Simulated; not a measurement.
# N2C2Mg, PBE: a self-consistent calculation at fixed positions

Program: an electronic-structure code (development build), plane waves with its own PAW datasets. The cell is a known structure type with other elements put in, then strained and with its atoms displaced. It was generated, and needn't be a real material.

## Input

Lengths are in Å, energies in eV and positions fractional. Keys for the starting density, mixing and convergence are left out.

```yaml
crystal:
  lattice:
    - [3.240074, -0.017608, -0.009295]
    - [-1.635286, 2.807922, -0.002685]
    - [-0.01601, -0.014583, 5.540987]
  atoms:
    - { symbol: "N", position: [0.294127, 0.635702, 0.370351] }
    - { symbol: "N", position: [0.64224, 0.300494, 0.627005] }
    - { symbol: C, position: [0.314592, 0.62985, 0.741413] }
    - { symbol: C, position: [0.674652, 0.328746, 0.25899] }
    - { symbol: Mg, position: [0.966127, 0.018741, 0.003777] }
kpoints:
  mp_grid: { grid: [6, 6, 3], shift: [0.0, 0.5, 0.5] }
magnetization:
  spin_polarized: false
scf:
  occupations: { method: fermi_dirac }
  lower_state_search: "off"
hamiltonian:
  pseudopotentials: { kind: paw }
  xc: pbe
basis:
  ecutwfc: 420
```

## Result

- Free energy: -3181.8250 eV per cell, -636.3650 eV per atom (its zero depends on the PAW datasets)
- Energy extrapolated to zero smearing: -3181.7854 eV per cell
- Valence electrons: 28
- k-points at the start of the run: 54
- Spin: not polarised

Electrons near each atom are the smooth valence density's integral over a sphere (radii in Å: N 1.02, C 1.06, Mg 1.40). The spheres may overlap, only waves up to 11 Å⁻¹ are summed, and the values aren't ionic charges.

| Atom | Electrons |
|---|---|
| N 1 | 4.48 |
| N 2 | 4.45 |
| C 3 | 3.37 |
| C 4 | 3.41 |
| Mg 5 | 9.16 |

Long-wave Fourier components of the smooth valence density, as its integral over the cell times exp(-iG·r), in electrons:

| h k l | d, Å | Re | Im |
|---|---|---|---|
| 0 0 1 | 5.541 | 2.30 | -0.27 |
| 1 -1 0 | 2.817 | 1.12 | 2.47 |
| 0 1 0 | 2.799 | 1.44 | -1.74 |
| 1 0 0 | 2.791 | 2.13 | 0.84 |
| 0 0 2 | 2.770 | 2.59 | -0.31 |
| 1 -1 -1 | 2.514 | 7.91 | 1.99 |
| 1 -1 1 | 2.509 | 8.50 | 2.33 |
| 0 1 -1 | 2.504 | 7.75 | -0.54 |
| 1 0 -1 | 2.500 | 8.28 | 2.39 |
| 0 1 1 | 2.493 | 8.79 | -0.23 |
| 1 0 1 | 2.485 | 7.77 | 0.99 |
| 1 -1 -2 | 1.978 | 9.65 | 1.94 |
| 0 1 -2 | 1.974 | 10.3 | 0.41 |
| 1 0 -2 | 1.974 | 3.12 | 0.90 |

This state isn't known to be the ground state.
